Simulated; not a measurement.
# Na2Cu2Te4, PBE0: a self-consistent calculation at fixed positions

Program: an electronic-structure code (development build), plane waves with its own PAW datasets. The cell is a known structure type with other elements put in, then strained and with its atoms displaced. It was generated, and needn't be a real material.

## Input

Lengths are in Å, energies in eV and positions fractional. Keys for the starting density, mixing and convergence are left out.

```yaml
crystal:
  lattice:
    - [-3.830556, 3.950913, 3.443704]
    - [4.000418, -3.998868, 3.693281]
    - [3.833573, 4.001885, -3.498652]
  atoms:
    - { symbol: Na, position: [0.24593, 0.246597, 0.991312] }
    - { symbol: Na, position: [0.745902, 0.750832, 0.00256] }
    - { symbol: Cu, position: [0.752451, 0.243355, 0.497658] }
    - { symbol: Cu, position: [0.25447, 0.756896, 0.498649] }
    - { symbol: Te, position: [0.683871, 0.182584, 0.861124] }
    - { symbol: Te, position: [0.183672, 0.316239, 0.504489] }
    - { symbol: Te, position: [0.321274, 0.822446, 0.1473] }
    - { symbol: Te, position: [0.829989, 0.682848, 0.504243] }
kpoints:
  mp_grid: { grid: [2, 2, 2], shift: [0, 0, 0] }
magnetization:
  spin_polarized: false
scf:
  occupations: { method: gaussian, width: 0.2887 }
hamiltonian:
  pseudopotentials: { kind: paw }
  xc: pbe0
basis:
  ecutwfc: 420
```

## Result

The hybrid ran on the mesh above. Its free energy and density were then corrected to a 4×4×3 mesh, by adding the change that a PBE run showed between the two meshes.

- Free energy: -44157.2306 eV per cell, -5519.6538 eV per atom (its zero depends on the PAW datasets)
- Valence electrons: 120
- k-points at the start of the run: 8
- Spin: not polarised

Electrons near each atom are the smooth valence density's integral over a sphere (radii in Å: Na 1.40, Cu 1.40, Te 1.40). The spheres may overlap, only waves up to 11 Å⁻¹ are summed, and the values aren't ionic charges.

| Atom | Electrons |
|---|---|
| Na 1 | 8.19 |
| Na 2 | 8.19 |
| Cu 3 | 18.38 |
| Cu 4 | 18.40 |
| Te 5 | 13.99 |
| Te 6 | 13.98 |
| Te 7 | 14.02 |
| Te 8 | 13.99 |

Long-wave Fourier components of the smooth valence density, as its integral over the cell times exp(-iG·r), in electrons:

| h k l | d, Å | Re | Im |
|---|---|---|---|
| 0 0 1 | 5.582 | -29.1 | 0.21 |
| 1 -1 0 | 5.575 | -28.6 | 0.23 |
| 0 1 0 | 5.403 | 2.18 | -0.21 |
| 0 1 -1 | 5.345 | -2.72 | 0.22 |
| 1 0 0 | 5.273 | 0.45 | -0.32 |
| 1 0 -1 | 5.148 | -0.29 | 0.29 |
| 1 -1 1 | 3.976 | 17.7 | 1.71 |
| 1 -1 -1 | 3.914 | 18.0 | -1.17 |
| 1 1 -1 | 3.565 | -2.59 | 0.47 |
| 1 -2 1 | 3.217 | 30.0 | -1.58 |
| 1 -2 0 | 3.213 | -29.7 | 0.87 |
| 0 1 1 | 3.199 | 26.6 | -1.01 |
| 1 0 1 | 3.188 | -27.1 | 1.44 |
| 0 1 -2 | 3.163 | -26.7 | -1.17 |

This state isn't known to be the ground state.
